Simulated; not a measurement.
# O8S2Ni2, a composed functional: a self-consistent calculation at fixed positions

Program: an electronic-structure code (development build), plane waves with its own PAW datasets. The cell is strained, with displaced atoms. It was generated, and needn't be a real material.

## Input

Lengths are in Å, energies in eV and positions fractional. Keys for the starting density, mixing and convergence are left out.

```yaml
crystal:
  lattice:
    - [2.543198, 3.918975, 0.036291]
    - [2.565679, -3.933753, -0.036198]
    - [-0.000114, -0.058587, -6.357586]
  atoms:
    - { symbol: O, position: [0.240788, 0.750957, 0.946185] }
    - { symbol: O, position: [0.747309, 0.268197, 0.445115] }
    - { symbol: O, position: [0.744175, 0.256139, 0.050794] }
    - { symbol: O, position: [0.257783, 0.754151, 0.55035] }
    - { symbol: S, position: [0.351893, 0.635835, 0.744982] }
    - { symbol: S, position: [0.62925, 0.347554, 0.249387] }
    - { symbol: Ni, position: [0.005978, 0.012701, 0.998946] }
    - { symbol: Ni, position: [0.98789, 0.990541, 0.498355] }
    - { symbol: O, position: [0.729195, 0.77386, 0.748246] }
    - { symbol: O, position: [0.277631, 0.232831, 0.24787] }
    - { symbol: O, position: [0.76059, 0.725847, 0.248637] }
    - { symbol: O, position: [0.228062, 0.266937, 0.751103] }
kpoints:
  mp_grid: { grid: [4, 4, 3], shift: [0.5, 0.5, 0.0] }
magnetization:
  spin_polarized: false
scf:
  occupations: { method: fermi_dirac, width: 0.04 }
  lower_state_search: "off"
hamiltonian:
  pseudopotentials: { kind: paw }
  xc: { exchange: b88, correlation: vwn5 }
basis:
  ecutwfc: 420
```

## Result

- Free energy: -18204.4143 eV per cell, -1517.0345 eV per atom (its zero depends on the PAW datasets)
- Energy extrapolated to zero smearing: -18204.3945 eV per cell
- Valence electrons: 96
- k-points at the start of the run: 24
- Spin: not polarised

Electrons near each atom are the smooth valence density's integral over a sphere (radii in Å: O 0.95, S 1.32, Ni 1.38). The spheres may overlap, only waves up to 11 Å⁻¹ are summed, and the values aren't ionic charges.

| Atom | Electrons |
|---|---|
| O 1 | 5.83 |
| O 2 | 5.99 |
| O 3 | 5.91 |
| O 4 | 5.95 |
| S 5 | 8.64 |
| S 6 | 9.31 |
| Ni 7 | 17.76 |
| Ni 8 | 17.67 |
| O 9 | 5.82 |
| O 10 | 5.95 |
| O 11 | 5.81 |
| O 12 | 5.84 |

Long-wave Fourier components of the smooth valence density, as the integral over the cell of the density times exp(-iG·r), in electrons:

| h k l | d, Å | Re | Im |
|---|---|---|---|
| 0 0 1 | 6.357 | 0.00 | -0.13 |
| 0 1 0 | 4.293 | 25.5 | -0.52 |
| 1 0 0 | 4.271 | 25.2 | 0.45 |
| 1 -1 0 | 3.926 | 27.7 | -0.27 |
| 0 1 1 | 3.575 | -10.5 | -1.85 |
| 1 0 -1 | 3.562 | -10.3 | -2.46 |
| 0 1 -1 | 3.542 | 11.0 | -2.74 |
| 1 0 1 | 3.529 | 11.1 | -0.75 |
| 1 -1 -1 | 3.368 | 10.3 | 0.20 |
| 1 -1 1 | 3.313 | -10.0 | -0.01 |
| 0 0 2 | 3.178 | 19.0 | 0.41 |
| 0 1 2 | 2.567 | 26.8 | 0.19 |
| 1 0 -2 | 2.562 | 27.3 | -0.32 |
| 1 1 0 | 2.554 | 27.8 | 0.00 |

This state isn't known to be the ground state. Spin polarisation was switched off, and a magnetic state may lie much lower.
